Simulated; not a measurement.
# Si4Re4La2, PBEsol with spin-orbit coupling: a self-consistent calculation at fixed positions

Program: an electronic-structure code (development build), plane waves with its own PAW datasets. The cell matches entry 1530561 of the Crystallography Open Database, at 1.009 times its volume per atom.

## Input

Lengths are in Å, energies in eV and positions fractional. Keys for the starting density, mixing and convergence are left out.

```yaml
crystal:
  lattice:
    - [0.0, 4.128323, 0.0]
    - [4.218593, 0.0, 0.0]
    - [2.109296, 2.064162, -10.476272]
  atoms:
    - { symbol: Si, position: [0.606, 0.356, 0.288] }
    - { symbol: Si, position: [0.394, 0.644, 0.712] }
    - { symbol: Re, position: [0.9629, 0.7129, 0.5742] }
    - { symbol: Re, position: [0.0371, 0.2871, 0.4258] }
    - { symbol: Re, position: [0.4619, 0.2119, 0.5762] }
    - { symbol: Re, position: [0.5381, 0.7881, 0.4238] }
    - { symbol: La, position: [0.165, 0.915, 0.17] }
    - { symbol: La, position: [0.835, 0.085, 0.83] }
    - { symbol: Si, position: [0.716, 0.466, 0.068] }
    - { symbol: Si, position: [0.284, 0.534, 0.932] }
kpoints:
  mp_grid: { grid: [5, 4, 2], shift: [0.0, 0.5, 0.5] }
magnetization:
  noncollinear: true
  spin_orbit: true
scf:
  occupations: { method: fermi_dirac }
hamiltonian:
  pseudopotentials: { kind: paw_fr }
  xc: pbesol
basis:
  ecutwfc: 420
```

## Result

- Free energy: -57878.8593 eV per cell, -5787.8859 eV per atom (its zero depends on the PAW datasets)
- Energy extrapolated to zero smearing: -57878.7809 eV per cell
- Valence electrons: 98
- k-points at the start of the run: 20
- Spin: spinor wavefunctions, with every site's spin moment under 0.01 μB

Electrons near each atom are the smooth valence density's integral over a sphere (radii in Å: Si 1.40, Re 1.40, La 1.40). The spheres may overlap, only waves up to 11 Å⁻¹ are summed, and the values aren't ionic charges.

| Atom | Electrons |
|---|---|
| Si 1 | 3.88 |
| Si 2 | 3.88 |
| Re 3 | 13.94 |
| Re 4 | 13.94 |
| Re 5 | 13.94 |
| Re 6 | 13.94 |
| La 7 | 8.28 |
| La 8 | 8.28 |
| Si 9 | 3.49 |
| Si 10 | 3.49 |

Long-wave Fourier components of the smooth valence density, as its integral over the cell times exp(-iG·r), in electrons:

| h k l | d, Å | Re | Im |
|---|---|---|---|
| 0 0 1 | 10.476 | -36.1 | 0.00 |
| 0 0 2 | 5.238 | 19.0 | 0.00 |
| 0 1 0 | 4.136 | 4.34 | 0.00 |
| 0 1 1 | 4.136 | 4.34 | 0.00 |
| 1 0 0 | 4.050 | 2.21 | 0.00 |
| 1 0 1 | 4.050 | -2.21 | 0.00 |
| 0 1 2 | 3.611 | -0.24 | 0.00 |
| 0 1 -1 | 3.611 | -0.24 | 0.00 |
| 1 0 2 | 3.554 | -6.77 | 0.00 |
| 1 0 -1 | 3.554 | 6.77 | 0.00 |
| 0 0 3 | 3.492 | -13.0 | 0.00 |
| 0 1 -2 | 2.973 | -7.36 | 0.00 |
| 0 1 3 | 2.973 | -7.36 | 0.00 |
| 1 0 3 | 2.941 | -4.15 | 0.00 |

This state isn't known to be the ground state.
